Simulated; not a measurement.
# F2, r2SCAN: a self-consistent calculation at fixed positions

Program: an electronic-structure code (development build), plane waves with its own PAW datasets. The system is an isolated atom, molecule or cluster in a periodic box.

## Input

Lengths are in Å, energies in eV and positions fractional. Keys for the starting density, mixing and convergence are left out.

```yaml
crystal:
  lattice:
    - [12.153838, 0.0, 0.0]
    - [0.0, 12.153838, 0.0]
    - [0.0, 0.0, 12.153838]
  atoms:
    - { symbol: F, position: [0.5, 0.5, 0.431178659], spin: 1.0 }
    - { symbol: F, position: [0.5, 0.5, 0.568821341], spin: 1.0 }
kpoints:
  mp_grid: { grid: [1, 1, 1], shift: [0.0, 0.0, 0.0] }
magnetization:
  spin_polarized: true
scf:
  occupations: { method: gaussian, width: 0.1203 }
hamiltonian:
  pseudopotentials: { kind: paw }
  xc: r2scan
basis:
  ecutwfc: 500
```

## Result

- Free energy: -1612.8834 eV per cell, -806.4417 eV per atom (its zero depends on the PAW datasets)
- Energy extrapolated to zero smearing: -1612.8834 eV per cell
- Valence electrons: 14
- k-points at the start of the run: 1 (the crystal's symmetry wasn't imposed)
- Spin: collinear, with every site's spin moment under 0.01 μB

Electrons near each atom are the smooth valence density's integral over a sphere (radii in Å: F 0.96). The spheres may overlap, only waves up to 11 Å⁻¹ are summed, and the values aren't ionic charges.

| Atom | Electrons |
|---|---|
| F 1 | 6.36 |
| F 2 | 6.36 |

Long-wave Fourier components of the smooth valence density, as its integral over the cell times exp(-iG·r), in electrons:

| h k l | d, Å | Re | Im |
|---|---|---|---|
| 0 0 1 | 12.154 | -12.5 | 0.00 |
| 0 1 0 | 12.154 | -13.7 | 0.00 |
| 1 0 0 | 12.154 | -13.7 | 0.00 |
| 0 1 1 | 8.594 | 12.3 | 0.00 |
| 0 1 -1 | 8.594 | 12.3 | 0.00 |
| 1 0 1 | 8.594 | 12.3 | 0.00 |
| 1 0 -1 | 8.594 | 12.3 | 0.00 |
| 1 1 0 | 8.594 | 13.5 | 0.00 |
| 1 -1 0 | 8.594 | 13.5 | 0.00 |
| 1 1 1 | 7.017 | -12.0 | 0.00 |
| 1 1 -1 | 7.017 | -12.0 | 0.00 |
| 1 -1 1 | 7.017 | -12.0 | 0.00 |
| 1 -1 -1 | 7.017 | -12.0 | 0.00 |
| 0 0 2 | 6.077 | 8.50 | 0.00 |

This state isn't known to be the ground state.
